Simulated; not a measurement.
# Ba6N3, PBE: a self-consistent calculation at fixed positions

Program: an electronic-structure code (development build), plane waves with its own PAW datasets. The cell is a slab in vacuum. It was generated, and needn't be a real material.

## Input

Lengths are in Å, energies in eV and positions fractional. Keys for the starting density, mixing and convergence are left out.

```yaml
crystal:
  lattice:
    - [4.048937, 0.0, 0.0]
    - [-0.020646, -7.768709, 0.0]
    - [0.0, 0.0, 21.965164]
  atoms:
    - { symbol: Ba, position: [0.588476, 0.900558, 0.104283] }
    - { symbol: Ba, position: [0.10667, 0.04209, 0.256919] }
    - { symbol: Ba, position: [0.57968, 0.185063, 0.410996] }
    - { symbol: Ba, position: [0.104282, 0.310511, 0.115877] }
    - { symbol: Ba, position: [0.617441, 0.459449, 0.268422] }
    - { symbol: Ba, position: [0.089948, 0.597418, 0.422681] }
    - { symbol: "N", position: [0.122468, 0.030802, 0.038029] }
    - { symbol: "N", position: [0.595945, 0.175392, 0.187945] }
    - { symbol: "N", position: [0.107603, 0.321602, 0.337714] }
kpoints:
  mp_grid: { grid: [5, 3, 1], shift: [0.5, 0.5, 0.0] }
magnetization:
  spin_polarized: false
scf:
  occupations: { method: fermi_dirac }
  lower_state_search: "off"
hamiltonian:
  pseudopotentials: { kind: paw }
  xc: pbe
basis:
  ecutwfc: 420
```

## Result

- Free energy: -36849.4190 eV per cell, -4094.3799 eV per atom (its zero depends on the PAW datasets)
- Energy extrapolated to zero smearing: -36849.2656 eV per cell
- Valence electrons: 75
- k-points at the start of the run: 8
- Spin: not polarised

Electrons near each atom are the smooth valence density's integral over a sphere (radii in Å: Ba 1.40, N 1.02). The spheres may overlap, only waves up to 11 Å⁻¹ are summed, and the values aren't ionic charges.

| Atom | Electrons |
|---|---|
| Ba 1 | 7.42 |
| Ba 2 | 7.42 |
| Ba 3 | 7.39 |
| Ba 4 | 7.41 |
| Ba 5 | 7.42 |
| Ba 6 | 7.37 |
| N 7 | 4.42 |
| N 8 | 4.63 |
| N 9 | 4.62 |

Long-wave Fourier components of the smooth valence density, as its integral over the cell times exp(-iG·r), in electrons:

| h k l | d, Å | Re | Im |
|---|---|---|---|
| 0 0 1 | 21.965 | 0.81 | -51.6 |
| 0 0 2 | 10.983 | -6.85 | -0.43 |
| 0 1 0 | 7.769 | 5.31 | -19.7 |
| 0 1 1 | 7.324 | -2.46 | -1.71 |
| 0 1 -1 | 7.324 | 29.6 | 2.40 |
| 0 0 3 | 7.322 | 0.18 | -16.0 |
| 0 1 2 | 6.342 | 3.63 | -4.46 |
| 0 1 -2 | 6.342 | 1.76 | 20.0 |
| 0 0 4 | 5.491 | -6.81 | -0.07 |
| 0 1 3 | 5.328 | -1.12 | -2.79 |
| 0 1 -3 | 5.328 | -1.85 | 1.11 |
| 0 1 4 | 4.484 | 3.15 | 0.32 |
| 0 1 -4 | 4.484 | 1.82 | 6.36 |
| 0 0 5 | 4.393 | -1.12 | -10.6 |

This state isn't known to be the ground state.
